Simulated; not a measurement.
# Cu4S4, r2SCAN: a self-consistent calculation at fixed positions

Program: an electronic-structure code (development build), plane waves with its own PAW datasets. The cell is a known structure type with other elements put in, at an estimated volume. It was generated, and needn't be a real material.

## Input

Lengths are in Å, energies in eV and positions fractional. Keys for the starting density, mixing and convergence are left out.

```yaml
crystal:
  lattice:
    - [3.17199657, 2.98914073, -6.03048038]
    - [1.93411977, -2.98914073, 0.0]
    - [0.69624296, 2.98914073, 6.03048038]
  atoms:
    - { symbol: Cu, position: [0.0, 0.0, 0.0] }
    - { symbol: Cu, position: [0.5, 0.0, 0.5] }
    - { symbol: Cu, position: [0.25, 0.0, 0.75] }
    - { symbol: Cu, position: [0.75, 0.0, 0.25] }
    - { symbol: S, position: [0.035, 0.68, 0.285] }
    - { symbol: S, position: [0.535, 0.68, 0.785] }
    - { symbol: S, position: [0.465, 0.32, 0.215] }
    - { symbol: S, position: [0.965, 0.32, 0.715] }
kpoints:
  mp_grid: { grid: [3, 6, 4], shift: [0.0, 0.0, 0.5] }
magnetization:
  spin_polarized: true
scf:
  occupations: { method: fermi_dirac }
hamiltonian:
  pseudopotentials: { kind: paw }
  xc: r2scan
basis:
  ecutwfc: 500
```

## Result

- Free energy: -30148.7625 eV per cell, -3768.5953 eV per atom (its zero depends on the PAW datasets)
- Energy extrapolated to zero smearing: -30148.6756 eV per cell
- Valence electrons: 100
- k-points at the start of the run: 36
- Spin: collinear, with every site's spin moment under 0.01 μB

Electrons near each atom are the smooth valence density's integral over a sphere (radii in Å: Cu 1.40, S 1.32). The spheres may overlap, only waves up to 11 Å⁻¹ are summed, and the values aren't ionic charges.

| Atom | Electrons |
|---|---|
| Cu 1 | 18.33 |
| Cu 2 | 18.33 |
| Cu 3 | 18.33 |
| Cu 4 | 18.33 |
| S 5 | 5.26 |
| S 6 | 5.26 |
| S 7 | 5.26 |
| S 8 | 5.26 |

Long-wave Fourier components of the smooth valence density, as its integral over the cell times exp(-iG·r), in electrons:

| h k l | d, Å | Re | Im |
|---|---|---|---|
| 0 1 0 | 3.200 | 54.8 | 0.00 |
| 1 0 1 | 3.200 | 54.8 | 0.00 |
| 1 1 -1 | 3.050 | -9.56 | 0.00 |
| 2 0 0 | 3.050 | 9.57 | 0.00 |
| 2 0 -2 | 3.015 | 47.7 | 0.00 |
| 1 -1 1 | 2.989 | 51.3 | 0.00 |
| 0 1 -2 | 2.678 | 6.34 | 0.00 |
| 2 -1 0 | 2.678 | -6.34 | 0.00 |
| 1 -1 -1 | 2.647 | 7.32 | 0.00 |
| 0 0 2 | 2.647 | -7.33 | 0.00 |
| 2 1 -2 | 2.408 | 54.5 | 0.00 |
| 3 0 -1 | 2.408 | 54.6 | 0.00 |
| 1 1 -3 | 2.123 | 50.3 | 0.00 |
| 3 -1 -1 | 2.123 | 50.3 | 0.00 |

This state isn't known to be the ground state.
